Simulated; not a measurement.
# ILu, PBE: a self-consistent calculation at fixed positions

Program: an electronic-structure code (development build), plane waves with its own PAW datasets. The cell is a known structure type with other elements put in, then strained and with its atoms displaced. It was generated, and needn't be a real material.

## Input

Lengths are in Å, energies in eV and positions fractional. Keys for the starting density, mixing and convergence are left out.

```yaml
crystal:
  lattice:
    - [0.046741, 3.056754, 3.082691]
    - [3.156002, 0.00152, 3.127911]
    - [3.149128, 3.0951, 0.008394]
  atoms:
    - { symbol: I, position: [0.323565, 0.669865, 0.447343] }
    - { symbol: Lu, position: [0.935337, 0.054882, 0.986335] }
kpoints:
  mp_grid: { grid: [5, 5, 5], shift: [0.5, 0.0, 0.5] }
magnetization:
  spin_polarized: false
scf:
  occupations: { method: fermi_dirac, width: 0.0744 }
  lower_state_search: "off"
hamiltonian:
  pseudopotentials: { kind: paw }
  xc: pbe
basis:
  ecutwfc: 420
```

## Result

- Free energy: -22244.9996 eV per cell, -11122.4998 eV per atom (its zero depends on the PAW datasets)
- Energy extrapolated to zero smearing: -22244.9753 eV per cell
- Valence electrons: 42
- k-points at the start of the run: 63
- Spin: not polarised

Electrons near each atom are the smooth valence density's integral over a sphere (radii in Å: I 1.40, Lu 1.40). The spheres may overlap, only waves up to 11 Å⁻¹ are summed, and the values aren't ionic charges.

| Atom | Electrons |
|---|---|
| I 1 | 15.24 |
| Lu 2 | 22.97 |

Long-wave Fourier components of the smooth valence density, as its integral over the cell times exp(-iG·r), in electrons:

| h k l | d, Å | Re | Im |
|---|---|---|---|
| 1 1 1 | 3.603 | 7.88 | -1.47 |
| 0 1 0 | 3.601 | 12.2 | 3.83 |
| 0 0 1 | 3.591 | 7.85 | -2.17 |
| 1 0 0 | 3.531 | 12.1 | -2.91 |
| 0 1 1 | 3.129 | 24.7 | -11.5 |
| 1 1 0 | 3.101 | 27.8 | 1.51 |
| 1 0 1 | 3.075 | 16.7 | 18.3 |
| 1 2 1 | 2.222 | 19.4 | -7.50 |
| 1 1 2 | 2.207 | 19.0 | 7.93 |
| 0 1 -1 | 2.197 | 13.7 | -13.0 |
| 1 0 -1 | 2.183 | 18.2 | 9.43 |
| 1 -1 0 | 2.179 | 5.86 | 15.3 |
| 2 1 1 | 2.170 | 12.2 | 14.3 |
| 1 2 2 | 1.896 | 6.17 | 0.73 |

This state isn't known to be the ground state.
